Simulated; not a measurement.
# LaAu5, a composed functional: a self-consistent calculation at fixed positions

Program: an electronic-structure code (development build), plane waves with its own PAW datasets. The cell is a known structure type with other elements put in, then strained and with its atoms displaced. It was generated, and needn't be a real material.

## Input

Lengths are in Å, energies in eV and positions fractional. Keys for the starting density, mixing and convergence are left out.

```yaml
crystal:
  lattice:
    - [2.805383, 4.865212, 0.06883]
    - [-2.752871, 4.834894, -0.015244]
    - [0.068968, 0.025379, 4.415131]
  atoms:
    - { symbol: La, position: [0.997981, 0.955724, 0.014142] }
    - { symbol: Au, position: [0.420543, 0.273999, 0.910008] }
    - { symbol: Au, position: [0.630614, 0.684865, 0.06097] }
    - { symbol: Au, position: [0.405087, 0.586633, 0.505799] }
    - { symbol: Au, position: [0.539375, 0.997161, 0.512998] }
    - { symbol: Au, position: [0.930395, 0.529912, 0.535624] }
kpoints:
  mp_grid: { grid: [2, 2, 2], shift: [0, 0, 0] }
magnetization:
  spin_polarized: false
scf:
  occupations: { method: fermi_dirac, width: 0.133 }
hamiltonian:
  pseudopotentials: { kind: paw }
  xc: { preset: r2scan0, exx: 0.093 }
basis:
  ecutwfc: 500
```

## Result

The hybrid ran on the mesh above. Its free energy and density were then corrected to a 4×4×4 mesh, by adding the change that an r2SCAN run showed between the two meshes.

- Free energy: -72075.1840 eV per cell, -12012.5307 eV per atom (its zero depends on the PAW datasets)
- Valence electrons: 106
- k-points at the start of the run: 8
- Spin: not polarised

Electrons near each atom are the smooth valence density's integral over a sphere (radii in Å: La 1.40, Au 1.40). The spheres may overlap, only waves up to 11 Å⁻¹ are summed, and the values aren't ionic charges.

| Atom | Electrons |
|---|---|
| La 1 | 8.16 |
| Au 2 | 18.43 |
| Au 3 | 18.23 |
| Au 4 | 18.18 |
| Au 5 | 18.58 |
| Au 6 | 18.12 |

Long-wave Fourier components of the smooth valence density, as its integral over the cell times exp(-iG·r), in electrons:

| h k l | d, Å | Re | Im |
|---|---|---|---|
| 1 1 0 | 4.850 | -19.6 | 2.96 |
| 1 0 0 | 4.843 | -31.3 | 5.69 |
| 0 1 0 | 4.799 | -14.9 | 12.1 |
| 0 0 1 | 4.413 | -11.6 | 6.97 |
| 1 0 1 | 3.316 | 4.16 | 0.43 |
| 0 1 -1 | 3.283 | -1.96 | -6.01 |
| 1 1 1 | 3.282 | -2.53 | -3.96 |
| 1 1 -1 | 3.246 | 17.6 | 4.11 |
| 0 1 1 | 3.215 | 18.4 | -9.15 |
| 1 0 -1 | 3.211 | -6.82 | 4.24 |
| 2 1 0 | 2.807 | 14.3 | -21.4 |
| 1 2 0 | 2.782 | 15.1 | 12.2 |
| 1 -1 0 | 2.778 | 5.11 | 0.44 |
| 2 2 0 | 2.425 | 14.5 | 3.57 |

This state isn't known to be the ground state.
